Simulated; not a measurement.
# Sn2Se6Lu4, r2SCAN: a self-consistent calculation at fixed positions

Program: an electronic-structure code (development build), plane waves with its own PAW datasets. The cell is a slab in vacuum. It was generated, and needn't be a real material.

## Input

Lengths are in Å, energies in eV and positions fractional. Keys for the starting density, mixing and convergence are left out.

```yaml
crystal:
  lattice:
    - [7.694314, 0.0, 0.0]
    - [3.319439, -7.626434, 0.0]
    - [0.0, 0.0, 13.268508]
  atoms:
    - { symbol: Sn, position: [0.133278, 0.80443, 0.056354] }
    - { symbol: Sn, position: [0.111038, 0.13886, 0.290431] }
    - { symbol: Se, position: [0.930712, 0.481686, 0.331989] }
    - { symbol: Se, position: [0.962861, 0.1655, 0.105545] }
    - { symbol: Se, position: [0.409463, 0.590981, 0.176277] }
    - { symbol: Se, position: [0.010063, 0.927963, 0.415065] }
    - { symbol: Se, position: [0.830164, 0.742403, 0.037661] }
    - { symbol: Se, position: [0.484054, 0.058344, 0.274237] }
    - { symbol: Lu, position: [0.235768, 0.571339, 0.353469] }
    - { symbol: Lu, position: [0.536041, 0.257845, 0.116384] }
    - { symbol: Lu, position: [0.615217, 0.760746, 0.195663] }
    - { symbol: Lu, position: [0.643136, 0.07308, 0.433111] }
kpoints:
  mp_grid: { grid: [3, 3, 1], shift: [0.5, 0.0, 0.0] }
magnetization:
  spin_polarized: false
scf:
  occupations: { method: fermi_dirac, width: 0.0154 }
  lower_state_search: "off"
hamiltonian:
  pseudopotentials: { kind: paw }
  xc: r2scan
basis:
  ecutwfc: 500
```

## Result

- Free energy: -103924.9915 eV per cell, -8660.4160 eV per atom (its zero depends on the PAW datasets)
- Energy extrapolated to zero smearing: -103924.9894 eV per cell
- Valence electrons: 224
- k-points at the start of the run: 5
- Spin: not polarised

Electrons near each atom are the smooth valence density's integral over a sphere (radii in Å: Sn 1.40, Se 1.40, Lu 1.40). The spheres may overlap, only waves up to 11 Å⁻¹ are summed, and the values aren't ionic charges.

| Atom | Electrons |
|---|---|
| Sn 1 | 12.12 |
| Sn 2 | 12.22 |
| Se 3 | 15.03 |
| Se 4 | 14.96 |
| Se 5 | 15.35 |
| Se 6 | 15.12 |
| Se 7 | 15.06 |
| Se 8 | 15.42 |
| Lu 9 | 22.67 |
| Lu 10 | 22.69 |
| Lu 11 | 22.98 |
| Lu 12 | 22.85 |

Long-wave Fourier components of the smooth valence density, as its integral over the cell times exp(-iG·r), in electrons:

| h k l | d, Å | Re | Im |
|---|---|---|---|
| 0 0 1 | 13.268 | 9.59 | -150 |
| 0 1 0 | 7.626 | 19.3 | 11.6 |
| 1 0 0 | 7.055 | -10.7 | 10.7 |
| 1 1 0 | 6.674 | 2.97 | 38.9 |
| 0 0 2 | 6.634 | -14.1 | -2.65 |
| 0 1 1 | 6.612 | -6.99 | 8.46 |
| 0 1 -1 | 6.612 | -15.2 | 13.9 |
| 1 0 1 | 6.229 | -11.4 | 28.0 |
| 1 0 -1 | 6.229 | -7.21 | -9.22 |
| 1 1 1 | 5.962 | 17.3 | -13.7 |
| 1 1 -1 | 5.962 | -2.85 | -22.5 |
| 0 1 2 | 5.005 | 21.6 | 4.19 |
| 0 1 -2 | 5.005 | 22.0 | -1.44 |
| 1 0 2 | 4.833 | 46.6 | 53.0 |

This state isn't known to be the ground state.
